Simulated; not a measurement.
# PdCoCl4, PBE: a self-consistent calculation at fixed positions

Program: an electronic-structure code (development build), plane waves with its own PAW datasets. The cell is a crystal's, with a point defect. It was generated, and needn't be a real material.

## Input

Lengths are in Å, energies in eV and positions fractional. Keys for the starting density, mixing and convergence are left out.

```yaml
crystal:
  lattice:
    - [3.775476, -0.026441, 0.004499]
    - [-0.023179, 3.326154, -0.013708]
    - [0.01299, -0.045146, 11.096412]
  atoms:
    - { symbol: Pd, position: [0.026636, 0.480902, 0.004679] }
    - { symbol: Co, position: [0.518409, 0.98111, 0.49753] }
    - { symbol: Cl, position: [0.184537, 0.011759, 0.134601] }
    - { symbol: Cl, position: [0.339513, 0.506202, 0.6344] }
    - { symbol: Cl, position: [0.66095, 0.498079, 0.37084] }
    - { symbol: Cl, position: [0.839228, 0.012099, 0.867447] }
kpoints:
  mp_grid: { grid: [5, 5, 2], shift: [0.5, 0.0, 0.0] }
magnetization:
  spin_polarized: false
scf:
  occupations: { method: fermi_dirac }
  lower_state_search: "off"
hamiltonian:
  pseudopotentials: { kind: paw }
  xc: pbe
basis:
  ecutwfc: 420
```

## Result

- Free energy: -16419.0109 eV per cell, -2736.5018 eV per atom (its zero depends on the PAW datasets)
- Energy extrapolated to zero smearing: -16418.9104 eV per cell
- Valence electrons: 63
- k-points at the start of the run: 26
- Spin: not polarised

Electrons near each atom are the smooth valence density's integral over a sphere (radii in Å: Pd 1.40, Co 1.39, Cl 1.28). The spheres may overlap, only waves up to 11 Å⁻¹ are summed, and the values aren't ionic charges.

| Atom | Electrons |
|---|---|
| Pd 1 | 17.41 |
| Co 2 | 16.49 |
| Cl 3 | 6.30 |
| Cl 4 | 6.17 |
| Cl 5 | 6.22 |
| Cl 6 | 6.22 |

Long-wave Fourier components of the smooth valence density, as its integral over the cell times exp(-iG·r), in electrons:

| h k l | d, Å | Re | Im |
|---|---|---|---|
| 0 0 1 | 11.096 | 0.71 | -0.66 |
| 0 0 2 | 5.548 | 28.6 | -0.40 |
| 1 0 0 | 3.775 | -1.11 | -0.94 |
| 0 0 3 | 3.699 | -0.61 | -2.03 |
| 1 0 1 | 3.576 | 31.6 | -3.79 |
| 1 0 -1 | 3.571 | 32.1 | -4.11 |
| 0 1 0 | 3.326 | 0.58 | -0.44 |
| 0 1 -1 | 3.193 | -14.5 | -3.49 |
| 0 1 1 | 3.179 | -14.8 | -3.42 |
| 1 0 2 | 3.124 | -13.6 | -0.83 |
| 1 0 -2 | 3.118 | 11.5 | 0.43 |
| 0 1 -2 | 2.863 | 0.80 | -0.88 |
| 0 1 2 | 2.842 | 0.91 | 1.19 |
| 0 0 4 | 2.774 | 10.7 | 0.03 |

This state isn't known to be the ground state.
